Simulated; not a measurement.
# ICs2F6Ga, PBE: a self-consistent calculation at fixed positions

Program: an electronic-structure code (development build), plane waves with its own PAW datasets. The cell is a known structure type with other elements put in, then strained and with its atoms displaced. It was generated, and needn't be a real material.

## Input

Lengths are in Å, energies in eV and positions fractional. Keys for the starting density, mixing and convergence are left out.

```yaml
crystal:
  lattice:
    - [3.316379, 5.619689, -0.058053]
    - [-3.316189, 5.61958, -0.009625]
    - [-0.039415, -0.031802, 5.335229]
  atoms:
    - { symbol: I, position: [0.990209, 0.99148, 0.501457] }
    - { symbol: Cs, position: [0.327817, 0.339811, 0.284483] }
    - { symbol: Cs, position: [0.679984, 0.667838, 0.720907] }
    - { symbol: F, position: [0.123399, 0.137421, 0.759327] }
    - { symbol: F, position: [0.726411, 0.127804, 0.765548] }
    - { symbol: F, position: [0.136233, 0.724285, 0.750049] }
    - { symbol: F, position: [0.295376, 0.846598, 0.248419] }
    - { symbol: F, position: [0.850453, 0.869177, 0.241806] }
    - { symbol: F, position: [0.861477, 0.28986, 0.2271] }
    - { symbol: Ga, position: [0.995937, 0.989776, 0.016108] }
kpoints:
  mp_grid: { grid: [3, 3, 4], shift: [0.5, 0.5, 0.0] }
magnetization:
  spin_polarized: false
scf:
  occupations: { method: fermi_dirac }
  lower_state_search: "off"
hamiltonian:
  pseudopotentials: { kind: paw }
  xc: pbe
basis:
  ecutwfc: 420
```

## Result

- Free energy: -27483.1594 eV per cell, -2748.3159 eV per atom (its zero depends on the PAW datasets)
- Energy extrapolated to zero smearing: -27483.0185 eV per cell
- Valence electrons: 90
- k-points at the start of the run: 19
- Spin: not polarised

Electrons near each atom are the smooth valence density's integral over a sphere (radii in Å: I 1.40, Cs 1.40, F 0.96, Ga 1.40). The spheres may overlap, only waves up to 11 Å⁻¹ are summed, and the values aren't ionic charges.

| Atom | Electrons |
|---|---|
| I 1 | 15.63 |
| Cs 2 | 6.69 |
| Cs 3 | 6.69 |
| F 4 | 6.74 |
| F 5 | 6.75 |
| F 6 | 6.76 |
| F 7 | 6.71 |
| F 8 | 6.78 |
| F 9 | 6.71 |
| Ga 10 | 12.57 |

Long-wave Fourier components of the smooth valence density, as its integral over the cell times exp(-iG·r), in electrons:

| h k l | d, Å | Re | Im |
|---|---|---|---|
| 0 1 0 | 5.712 | 33.4 | 2.25 |
| 1 0 0 | 5.711 | 34.2 | 2.27 |
| 1 1 0 | 5.619 | 33.2 | 2.55 |
| 0 0 1 | 5.335 | -2.89 | -1.06 |
| 1 0 -1 | 3.936 | 1.18 | -0.11 |
| 0 1 1 | 3.912 | -1.43 | -0.86 |
| 1 1 -1 | 3.892 | -0.50 | -0.63 |
| 0 1 -1 | 3.886 | 0.47 | -1.43 |
| 1 0 1 | 3.863 | -1.67 | 1.71 |
| 1 1 1 | 3.846 | 0.00 | -1.40 |
| 1 -1 0 | 3.316 | 18.5 | 1.90 |
| 1 2 0 | 3.262 | 18.5 | 4.22 |
| 2 1 0 | 3.262 | 18.4 | 1.31 |
| 0 2 0 | 2.856 | 2.61 | 2.87 |

This state isn't known to be the ground state.
